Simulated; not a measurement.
# ClI2NSb6, a composed functional: a self-consistent calculation at fixed positions

Program: an electronic-structure code (development build), plane waves with its own PAW datasets. The cell is a known structure type with other elements put in, then strained and with its atoms displaced. It was generated, and needn't be a real material.

## Input

Lengths are in Å, energies in eV and positions fractional. Keys for the starting density, mixing and convergence are left out.

```yaml
crystal:
  lattice:
    - [0.013494, 5.161119, 5.110219]
    - [5.143789, 0.005212, 5.118502]
    - [5.140916, 5.166529, 0.008084]
  atoms:
    - { symbol: Cl, position: [0.981872, 0.028278, 0.00322] }
    - { symbol: I, position: [0.7353, 0.758729, 0.748033] }
    - { symbol: I, position: [0.266557, 0.248719, 0.263101] }
    - { symbol: "N", position: [0.517877, 0.483538, 0.50252] }
    - { symbol: Sb, position: [0.674251, 0.309974, 0.706895] }
    - { symbol: Sb, position: [0.683035, 0.307488, 0.330433] }
    - { symbol: Sb, position: [0.325471, 0.696708, 0.321365] }
    - { symbol: Sb, position: [0.321534, 0.68727, 0.663127] }
    - { symbol: Sb, position: [0.688104, 0.6833, 0.339425] }
    - { symbol: Sb, position: [0.350062, 0.323283, 0.661862] }
kpoints:
  mp_grid: { grid: [3, 3, 3], shift: [0.5, 0.0, 0.0] }
magnetization:
  spin_polarized: false
scf:
  occupations: { method: fermi_dirac }
  lower_state_search: "off"
hamiltonian:
  pseudopotentials: { kind: paw }
  xc: { exchange: r2scan, correlation: pbesol }
basis:
  ecutwfc: 500
```

## Result

- Free energy: -55574.6096 eV per cell, -5557.4610 eV per atom (its zero depends on the PAW datasets)
- Energy extrapolated to zero smearing: -55574.5086 eV per cell
- Valence electrons: 136
- k-points at the start of the run: 14
- Spin: not polarised

Electrons near each atom are the smooth valence density's integral over a sphere (radii in Å: Cl 1.28, I 1.40, N 1.02, Sb 1.40). The spheres may overlap, only waves up to 11 Å⁻¹ are summed, and the values aren't ionic charges.

| Atom | Electrons |
|---|---|
| Cl 1 | 6.18 |
| I 2 | 15.06 |
| I 3 | 15.07 |
| N 4 | 6.52 |
| Sb 5 | 13.72 |
| Sb 6 | 13.89 |
| Sb 7 | 13.69 |
| Sb 8 | 13.88 |
| Sb 9 | 13.63 |
| Sb 10 | 14.43 |

Long-wave Fourier components of the smooth valence density, as its integral over the cell times exp(-iG·r), in electrons:

| h k l | d, Å | Re | Im |
|---|---|---|---|
| 1 1 1 | 5.940 | -27.9 | 1.78 |
| 0 1 0 | 5.932 | -26.8 | -1.29 |
| 0 0 1 | 5.928 | -35.0 | 0.62 |
| 1 0 0 | 5.920 | -36.0 | 2.79 |
| 1 0 1 | 5.161 | 14.1 | -0.33 |
| 0 1 1 | 5.136 | 15.0 | -2.85 |
| 1 1 0 | 5.110 | 16.2 | 1.95 |
| 1 1 2 | 3.644 | 26.8 | -3.69 |
| 1 -1 0 | 3.637 | 23.7 | -0.94 |
| 0 1 -1 | 3.631 | 25.3 | -0.85 |
| 2 1 1 | 3.631 | 27.6 | 2.72 |
| 1 2 1 | 3.628 | 24.2 | -3.73 |
| 1 0 -1 | 3.617 | 30.5 | 4.24 |
| 2 1 2 | 3.111 | -3.18 | -1.02 |

This state isn't known to be the ground state.
